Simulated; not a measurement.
# In4Li4, PBE: a self-consistent calculation at fixed positions

Program: an electronic-structure code (development build), plane waves with its own PAW datasets. The cell is strained, with displaced atoms. It was generated, and needn't be a real material.

## Input

Lengths are in Å, energies in eV and positions fractional. Keys for the starting density, mixing and convergence are left out.

```yaml
crystal:
  lattice:
    - [-3.342115, 6.682515, 3.344757]
    - [3.340488, 0.000275, 3.34258]
    - [3.337685, 3.337504, 0.003078]
  atoms:
    - { symbol: In, position: [0.986137, 0.057905, 0.998335] }
    - { symbol: In, position: [0.521934, 0.491887, 0.006451] }
    - { symbol: In, position: [0.127954, 0.34887, 0.280532] }
    - { symbol: In, position: [0.624215, 0.853135, 0.289032] }
    - { symbol: Li, position: [0.245695, 0.75737, 0.503511] }
    - { symbol: Li, position: [0.766637, 0.257416, 0.491909] }
    - { symbol: Li, position: [0.37135, 0.102079, 0.779244] }
    - { symbol: Li, position: [0.881972, 0.655327, 0.720036] }
kpoints:
  mp_grid: { grid: [3, 5, 5], shift: [0.5, 0.0, 0.0] }
magnetization:
  spin_polarized: false
scf:
  occupations: { method: fermi_dirac, width: 0.0479 }
  lower_state_search: "off"
hamiltonian:
  pseudopotentials: { kind: paw }
  xc: pbe
basis:
  ecutwfc: 420
```

## Result

- Free energy: -23211.6664 eV per cell, -2901.4583 eV per atom (its zero depends on the PAW datasets)
- Energy extrapolated to zero smearing: -23211.6585 eV per cell
- Valence electrons: 64
- k-points at the start of the run: 38
- Spin: not polarised

Electrons near each atom are the smooth valence density's integral over a sphere (radii in Å: In 1.40, Li 1.40). The spheres may overlap, only waves up to 11 Å⁻¹ are summed, and the values aren't ionic charges.

| Atom | Electrons |
|---|---|
| In 1 | 11.61 |
| In 2 | 11.58 |
| In 3 | 11.58 |
| In 4 | 11.62 |
| Li 5 | 2.66 |
| Li 6 | 2.68 |
| Li 7 | 2.60 |
| Li 8 | 2.74 |

Long-wave Fourier components of the smooth valence density, as its integral over the cell times exp(-iG·r), in electrons:

| h k l | d, Å | Re | Im |
|---|---|---|---|
| 1 0 0 | 7.718 | 0.37 | 2.31 |
| 0 1 0 | 4.029 | 0.10 | -3.46 |
| 0 1 1 | 4.028 | -1.26 | -3.90 |
| 1 0 1 | 4.025 | -0.35 | 1.88 |
| 2 0 0 | 3.859 | 13.5 | -14.7 |
| 1 1 1 | 3.858 | 15.0 | 10.8 |
| 1 -1 0 | 3.857 | 16.0 | 16.1 |
| 0 0 1 | 3.853 | 10.1 | -14.1 |
| 1 1 0 | 3.342 | -0.12 | -5.55 |
| 1 -1 -1 | 3.340 | -0.85 | 1.25 |
| 2 0 1 | 3.339 | -0.11 | 2.58 |
| 2 1 1 | 3.067 | -0.50 | 0.75 |
| 2 -1 0 | 3.066 | -0.60 | 6.24 |
| 1 0 -1 | 3.063 | -0.46 | 0.46 |

This state isn't known to be the ground state.
